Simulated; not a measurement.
# MnZnSr2P6, PBE: a self-consistent calculation at fixed positions

Program: an electronic-structure code (development build), plane waves with its own PAW datasets. The cell is a known structure type with other elements put in, at an estimated volume. It was generated, and needn't be a real material.

## Input

Lengths are in Å, energies in eV and positions fractional. Keys for the starting density, mixing and convergence are left out.

```yaml
crystal:
  lattice:
    - [0.0, 4.484345, 4.484345]
    - [4.484345, 0.0, 4.484345]
    - [4.484345, 4.484345, 0.0]
  atoms:
    - { symbol: Mn, position: [0.0, 0.0, 0.0] }
    - { symbol: Zn, position: [0.5, 0.5, 0.5] }
    - { symbol: Sr, position: [0.25, 0.25, 0.25] }
    - { symbol: Sr, position: [0.75, 0.75, 0.75] }
    - { symbol: P, position: [0.75, 0.25, 0.25] }
    - { symbol: P, position: [0.25, 0.75, 0.25] }
    - { symbol: P, position: [0.25, 0.75, 0.75] }
    - { symbol: P, position: [0.75, 0.25, 0.75] }
    - { symbol: P, position: [0.25, 0.25, 0.75] }
    - { symbol: P, position: [0.75, 0.75, 0.25] }
kpoints:
  mp_grid: { grid: [4, 4, 4], shift: [0.0, 0.0, 0.0] }
magnetization:
  spin_polarized: false
scf:
  occupations: { method: fermi_dirac }
  lower_state_search: "off"
hamiltonian:
  pseudopotentials: { kind: paw }
  xc: pbe
basis:
  ecutwfc: 420
```

## Result

- Free energy: -18840.0756 eV per cell, -1884.0076 eV per atom (its zero depends on the PAW datasets)
- Energy extrapolated to zero smearing: -18839.9302 eV per cell
- Valence electrons: 77
- k-points at the start of the run: 8
- Spin: not polarised

Electrons near each atom are the smooth valence density's integral over a sphere (radii in Å: Mn 1.40, Zn 1.40, Sr 1.40, P 1.39). The spheres may overlap, only waves up to 11 Å⁻¹ are summed, and the values aren't ionic charges.

| Atom | Electrons |
|---|---|
| Mn 1 | 15.47 |
| Zn 2 | 12.31 |
| Sr 3 | 8.06 |
| Sr 4 | 8.06 |
| P 5 | 4.55 |
| P 6 | 4.55 |
| P 7 | 4.55 |
| P 8 | 4.55 |
| P 9 | 4.55 |
| P 10 | 4.55 |

Long-wave Fourier components of the smooth valence density, as its integral over the cell times exp(-iG·r), in electrons:

| h k l | d, Å | Re | Im |
|---|---|---|---|
| 0 0 1 | 5.178 | 2.67 | 0.00 |
| 0 1 0 | 5.178 | 2.67 | 0.00 |
| 1 0 0 | 5.178 | 2.67 | 0.00 |
| 1 1 1 | 5.178 | 2.67 | 0.00 |
| 0 1 1 | 4.484 | 15.5 | 0.00 |
| 1 0 1 | 4.484 | 15.5 | 0.00 |
| 1 1 0 | 4.484 | 15.5 | 0.00 |
| 1 2 1 | 3.171 | 25.2 | 0.00 |
| 2 1 1 | 3.171 | 25.2 | 0.00 |
| 0 1 -1 | 3.171 | 25.2 | 0.00 |
| 1 0 -1 | 3.171 | 25.2 | 0.00 |
| 1 1 2 | 3.171 | 25.2 | 0.00 |
| 1 -1 0 | 3.171 | 25.2 | 0.00 |
| 1 1 -1 | 2.704 | 1.87 | 0.00 |

This state isn't known to be the ground state.
